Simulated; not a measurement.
# Rh2KGe2, a composed functional: a self-consistent calculation at fixed positions

Program: an electronic-structure code (development build), plane waves with its own PAW datasets. The cell is a known structure type with other elements put in, at an estimated volume. It was generated, and needn't be a real material.

## Input

Lengths are in Å, energies in eV and positions fractional. Keys for the starting density, mixing and convergence are left out.

```yaml
crystal:
  lattice:
    - [0.0, 4.324538, 0.0]
    - [4.324538, 0.0, 0.0]
    - [2.162269, 2.162269, -6.213416]
  atoms:
    - { symbol: Rh, position: [0.75, 0.25, 0.5] }
    - { symbol: Rh, position: [0.25, 0.75, 0.5] }
    - { symbol: K, position: [0.0, 0.0, 0.0] }
    - { symbol: Ge, position: [0.319, 0.319, 0.362] }
    - { symbol: Ge, position: [0.681, 0.681, 0.638] }
kpoints:
  mp_grid: { grid: [3, 3, 2], shift: [0, 0, 0] }
magnetization:
  spin_polarized: false
scf:
  occupations: { method: fermi_dirac, width: 0.065 }
hamiltonian:
  pseudopotentials: { kind: paw }
  xc:
    exchange: pbe
    correlation: pbe
    exx: { coeff: 0.337, omega: 0.261 }
basis:
  ecutwfc: 420
```

## Result

The hybrid ran on the mesh above. Its free energy and density were then corrected to a 5×5×3 mesh, by adding the change that a PBE run showed between the two meshes.

- Free energy: -22944.1437 eV per cell, -4588.8287 eV per atom (its zero depends on the PAW datasets)
- Valence electrons: 71
- k-points at the start of the run: 8
- Spin: not polarised

Electrons near each atom are the smooth valence density's integral over a sphere (radii in Å: Rh 1.40, K 1.40, Ge 1.40). The spheres may overlap, only waves up to 11 Å⁻¹ are summed, and the values aren't ionic charges.

| Atom | Electrons |
|---|---|
| Rh 1 | 16.62 |
| Rh 2 | 16.62 |
| K 3 | 7.87 |
| Ge 4 | 13.43 |
| Ge 5 | 13.43 |

Long-wave Fourier components of the smooth valence density, as its integral over the cell times exp(-iG·r), in electrons:

| h k l | d, Å | Re | Im |
|---|---|---|---|
| 0 0 1 | 6.213 | -39.1 | 0.00 |
| 0 1 0 | 4.084 | -3.07 | 0.00 |
| 0 1 1 | 4.084 | -3.08 | 0.00 |
| 1 0 0 | 4.084 | -3.07 | 0.00 |
| 1 0 1 | 4.084 | -3.08 | 0.00 |
| 0 0 2 | 3.107 | 23.9 | 0.00 |
| 1 1 1 | 3.058 | 2.68 | 0.00 |
| 1 -1 0 | 3.058 | 2.72 | 0.00 |
| 0 1 2 | 2.991 | 23.5 | 0.00 |
| 0 1 -1 | 2.991 | 23.5 | 0.00 |
| 1 0 2 | 2.991 | 23.5 | 0.00 |
| 1 0 -1 | 2.991 | 23.5 | 0.00 |
| 1 1 0 | 2.744 | 12.7 | 0.00 |
| 1 1 2 | 2.744 | 12.7 | 0.00 |

This state isn't known to be the ground state.
